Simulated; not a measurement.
# Sr2MnO4, PBE with spin-orbit coupling: a self-consistent calculation at fixed positions

Program: an electronic-structure code (development build), plane waves with its own PAW datasets. The cell is a known structure type with other elements put in, at an estimated volume. It was generated, and needn't be a real material.

## Input

Lengths are in Å, energies in eV and positions fractional. Keys for the starting density, mixing and convergence are left out.

```yaml
crystal:
  lattice:
    - [0.0, 3.89094927, 0.0]
    - [3.89094927, 0.0, 0.0]
    - [1.94547514, 1.94547514, -6.38718506]
  atoms:
    - { symbol: Sr, position: [0.35438, 0.35438, 0.29124] }
    - { symbol: Sr, position: [0.64562, 0.64562, 0.70876] }
    - { symbol: Mn, position: [0.0, 0.0, 0.0], spin: 4.5, spin_axis: [0.0, 1.0, 0.0] }
    - { symbol: O, position: [0.5, 0.0, 0.0] }
    - { symbol: O, position: [0.0, 0.5, 0.0] }
    - { symbol: O, position: [0.15778, 0.15778, 0.68444] }
    - { symbol: O, position: [0.84222, 0.84222, 0.31556] }
kpoints:
  mp_grid: { grid: [5, 5, 3], shift: [0.0, 0.0, 0.0] }
magnetization:
  noncollinear: true
  spin_orbit: true
scf:
  occupations: { method: fermi_dirac }
hamiltonian:
  pseudopotentials: { kind: paw_fr }
  xc: pbe
basis:
  ecutwfc: 420
```

## Result

- Free energy: -13265.5062 eV per cell, -1895.0723 eV per atom (its zero depends on the PAW datasets)
- Energy extrapolated to zero smearing: -13265.4891 eV per cell
- Valence electrons: 59
- k-points at the start of the run: 38
- Spin: spinor wavefunctions
- Total spin moment of the cell: about (0.0, 3.0, 0.0) μB

Electrons near each atom are the smooth valence density's integral over a sphere (radii in Å: Sr 1.40, Mn 1.40, O 0.95). The spheres may overlap, only waves up to 11 Å⁻¹ are summed, and the values aren't ionic charges. The spin moments are the program's own, under a smooth weight round each atom that overlaps its neighbours', so an atom can show some of a neighbour's spin and they needn't add up to the total.

| Atom | Electrons | Spin moment (x, y, z), μB |
|---|---|---|
| Sr 1 | 8.07 | 0.00, 0.01, 0.00 |
| Sr 2 | 8.07 | 0.00, 0.01, 0.00 |
| Mn 3 | 15.24 | 0.00, 2.55, 0.00 |
| O 4 | 5.69 | 0.00, 0.32, 0.00 |
| O 5 | 5.69 | 0.00, 0.32, 0.00 |
| O 6 | 5.60 | 0.00, 0.11, 0.00 |
| O 7 | 5.60 | 0.00, 0.11, 0.00 |

Long-wave Fourier components of the smooth valence density, as its integral over the cell times exp(-iG·r), in electrons:

| h k l | d, Å | Re | Im |
|---|---|---|---|
| 0 0 1 | 6.387 | 16.2 | 0.00 |
| 0 1 0 | 3.722 | 9.84 | 0.00 |
| 0 1 1 | 3.722 | 9.84 | 0.00 |
| 1 0 0 | 3.722 | 9.84 | 0.00 |
| 1 0 1 | 3.722 | 9.84 | 0.00 |
| 0 0 2 | 3.194 | 4.69 | 0.00 |
| 0 1 2 | 2.872 | 9.33 | 0.00 |
| 0 1 -1 | 2.872 | 9.33 | 0.00 |
| 1 0 2 | 2.872 | 9.33 | 0.00 |
| 1 0 -1 | 2.872 | 9.33 | 0.00 |
| 1 -1 0 | 2.751 | 18.1 | 0.00 |
| 1 1 1 | 2.751 | 18.1 | 0.00 |
| 1 1 2 | 2.527 | -3.93 | 0.00 |
| 1 -1 1 | 2.527 | -3.93 | 0.00 |

This state isn't known to be the ground state.
